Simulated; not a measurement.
# S4GaP, a composed functional: a self-consistent calculation at fixed positions

Program: an electronic-structure code (development build), plane waves with its own PAW datasets. The cell is a known structure type with other elements put in, at an estimated volume. It was generated, and needn't be a real material.

## Input

Lengths are in Å, energies in eV and positions fractional. Keys for the starting density, mixing and convergence are left out.

```yaml
crystal:
  lattice:
    - [0.0, 5.458207, 0.0]
    - [5.458207, 0.0, 0.0]
    - [2.729103, 2.729103, -4.396269]
  atoms:
    - { symbol: S, position: [0.3691, 0.4359, 0.7396] }
    - { symbol: S, position: [0.5641, 0.1087, 0.2604] }
    - { symbol: S, position: [0.8913, 0.8245, 0.7396] }
    - { symbol: S, position: [0.1755, 0.6309, 0.2604] }
    - { symbol: Ga, position: [0.0, 0.0, 0.0] }
    - { symbol: P, position: [0.25, 0.75, 0.5] }
kpoints:
  mp_grid: { grid: [4, 4, 4], shift: [0.0, 0.0, 0.0] }
magnetization:
  spin_polarized: false
scf:
  occupations: { method: fermi_dirac, width: 0.1351 }
  lower_state_search: "off"
hamiltonian:
  pseudopotentials: { kind: paw }
  xc: { exchange: r2scan, correlation: pbe }
basis:
  ecutwfc: 500
```

## Result

- Free energy: -8175.2620 eV per cell, -1362.5437 eV per atom (its zero depends on the PAW datasets)
- Energy extrapolated to zero smearing: -8175.2619 eV per cell
- Valence electrons: 42
- k-points at the start of the run: 14
- Spin: not polarised

Electrons near each atom are the smooth valence density's integral over a sphere (radii in Å: S 1.32, Ga 1.40, P 1.39). The spheres may overlap, only waves up to 11 Å⁻¹ are summed, and the values aren't ionic charges.

| Atom | Electrons |
|---|---|
| S 1 | 5.53 |
| S 2 | 5.53 |
| S 3 | 5.53 |
| S 4 | 5.53 |
| Ga 5 | 11.92 |
| P 6 | 6.00 |

Long-wave Fourier components of the smooth valence density, as the integral over the cell of the density times exp(-iG·r), in electrons:

| h k l | d, Å | Re | Im |
|---|---|---|---|
| 0 1 0 | 4.637 | 9.10 | 5.58 |
| 0 1 1 | 4.637 | 9.10 | -5.58 |
| 1 0 0 | 4.637 | 9.10 | -5.58 |
| 1 0 1 | 4.637 | 9.10 | 5.58 |
| 0 0 1 | 4.396 | 6.50 | 0.00 |
| 1 1 1 | 3.860 | 7.20 | 0.00 |
| 1 -1 0 | 3.860 | 7.20 | 0.00 |
| 1 1 0 | 2.900 | 10.4 | 9.24 |
| 1 1 2 | 2.900 | 10.4 | -9.24 |
| 1 -1 1 | 2.900 | 10.4 | 9.24 |
| 1 -1 -1 | 2.900 | 10.4 | -9.24 |
| 0 2 1 | 2.729 | 2.21 | 0.00 |
| 2 0 1 | 2.729 | 2.21 | 0.00 |
| 0 1 -1 | 2.582 | 9.05 | 0.10 |

This state isn't known to be the ground state.
